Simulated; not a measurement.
# In6Os2, a composed functional: a self-consistent calculation at fixed positions

Program: an electronic-structure code (development build), plane waves with its own PAW datasets. The cell is a known structure type with other elements put in, at an estimated volume. It was generated, and needn't be a real material.

## Input

Lengths are in Å, energies in eV and positions fractional. Keys for the starting density, mixing and convergence are left out.

```yaml
crystal:
  lattice:
    - [5.976257, 0.0, 0.0]
    - [2.988128, -5.207881, 0.0]
    - [1.928234, 0.0, -5.69671]
  atoms:
    - { symbol: In, position: [0.419, 0.656, 0.228] }
    - { symbol: In, position: [0.925, 0.656, 0.772] }
    - { symbol: In, position: [0.581, 0.344, 0.772] }
    - { symbol: In, position: [0.075, 0.344, 0.228] }
    - { symbol: Os, position: [0.167, 0.666, 0.0] }
    - { symbol: Os, position: [0.833, 0.334, 0.0] }
    - { symbol: In, position: [0.233, 0.0, 0.774] }
    - { symbol: In, position: [0.767, 0.0, 0.226] }
kpoints:
  mp_grid: { grid: [2, 2, 2], shift: [0, 0, 0] }
magnetization:
  spin_polarized: false
scf:
  occupations: { method: fermi_dirac }
hamiltonian:
  pseudopotentials: { kind: paw }
  xc:
    exchange: pbe
    correlation: pbe
    exx: [{ coeff: 0.349, omega: 0.583 }, { coeff: 0.057 }]
basis:
  ecutwfc: 420
```

## Result

The hybrid ran on the mesh above. Its free energy and density were then corrected to a 4×4×3 mesh, by adding the change that a PBE run showed between the two meshes.

- Free energy: -56378.4784 eV per cell, -7047.3098 eV per atom (its zero depends on the PAW datasets)
- Valence electrons: 110
- k-points at the start of the run: 6
- Spin: not polarised

Electrons near each atom are the smooth valence density's integral over a sphere (radii in Å: In 1.40, Os 1.40). The spheres may overlap, only waves up to 11 Å⁻¹ are summed, and the values aren't ionic charges.

| Atom | Electrons |
|---|---|
| In 1 | 11.89 |
| In 2 | 11.89 |
| In 3 | 11.89 |
| In 4 | 11.89 |
| Os 5 | 15.93 |
| Os 6 | 15.93 |
| In 7 | 11.84 |
| In 8 | 11.84 |

Long-wave Fourier components of the smooth valence density, as its integral over the cell times exp(-iG·r), in electrons:

| h k l | d, Å | Re | Im |
|---|---|---|---|
| 0 0 1 | 5.697 | 36.7 | 0.00 |
| 0 1 0 | 5.208 | -15.8 | 0.00 |
| 1 0 0 | 4.974 | 15.6 | 0.00 |
| 1 1 0 | 4.974 | 15.6 | 0.00 |
| 1 0 1 | 4.413 | 13.7 | 0.00 |
| 1 1 1 | 4.413 | 13.7 | 0.00 |
| 0 1 1 | 3.844 | -11.6 | 0.00 |
| 0 1 -1 | 3.844 | -11.6 | 0.00 |
| 1 1 -1 | 3.313 | 9.68 | 0.00 |
| 1 0 -1 | 3.313 | 9.68 | 0.00 |
| 1 2 0 | 2.960 | -17.2 | 0.00 |
| 1 -1 0 | 2.960 | -17.2 | 0.00 |
| 2 1 1 | 2.938 | 13.8 | 0.00 |
| 0 0 2 | 2.848 | -24.2 | 0.00 |

This state isn't known to be the ground state.
